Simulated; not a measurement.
# SnNbRh, LDA: a self-consistent calculation at fixed positions

Program: an electronic-structure code (development build), plane waves with its own PAW datasets. The cell is strained, with displaced atoms. It was generated, and needn't be a real material.

## Input

Lengths are in Å, energies in eV and positions fractional. Keys for the starting density, mixing and convergence are left out.

```yaml
crystal:
  lattice:
    - [-0.105187, 3.002899, 3.084434]
    - [2.988693, -0.073563, 3.052811]
    - [3.019369, 3.001951, -0.104239]
  atoms:
    - { symbol: Sn, position: [0.187373, 0.260372, 0.301971] }
    - { symbol: Nb, position: [0.936441, 0.987846, 0.110516] }
    - { symbol: Rh, position: [0.555274, 0.463691, 0.457531] }
kpoints:
  mp_grid: { grid: [5, 5, 5], shift: [0.5, 0.0, 0.5] }
magnetization:
  spin_polarized: false
scf:
  occupations: { method: fermi_dirac, width: 0.1166 }
  lower_state_search: "off"
hamiltonian:
  pseudopotentials: { kind: paw }
  xc: lda
basis:
  ecutwfc: 420
```

## Result

- Free energy: -16598.6668 eV per cell, -5532.8889 eV per atom (its zero depends on the PAW datasets)
- Energy extrapolated to zero smearing: -16598.6224 eV per cell
- Valence electrons: 44
- k-points at the start of the run: 63
- Spin: not polarised

Electrons near each atom are the smooth valence density's integral over a sphere (radii in Å: Sn 1.40, Nb 1.40, Rh 1.40). The spheres may overlap, only waves up to 11 Å⁻¹ are summed, and the values aren't ionic charges.

| Atom | Electrons |
|---|---|
| Sn 1 | 13.09 |
| Nb 2 | 11.50 |
| Rh 3 | 16.58 |

Long-wave Fourier components of the smooth valence density, as the integral over the cell of the density times exp(-iG·r), in electrons:

| h k l | d, Å | Re | Im |
|---|---|---|---|
| 1 0 0 | 3.599 | -0.50 | -1.27 |
| 0 0 1 | 3.595 | -8.60 | -17.4 |
| 0 1 0 | 3.551 | -4.49 | -11.4 |
| 1 1 1 | 3.438 | -4.25 | 5.59 |
| 1 1 0 | 3.118 | 9.18 | -0.85 |
| 0 1 1 | 3.054 | 7.43 | 4.38 |
| 1 0 1 | 3.038 | 9.03 | -3.47 |
| 1 0 -1 | 2.232 | 12.9 | 3.50 |
| 0 1 -1 | 2.203 | 16.5 | 4.35 |
| 1 -1 0 | 2.181 | 15.6 | -0.17 |
| 2 1 1 | 2.150 | 16.6 | 1.50 |
| 1 2 1 | 2.135 | 16.5 | 1.76 |
| 1 1 2 | 2.127 | 14.5 | -2.15 |
| 1 1 -1 | 1.904 | -1.40 | 1.71 |

This state isn't known to be the ground state.
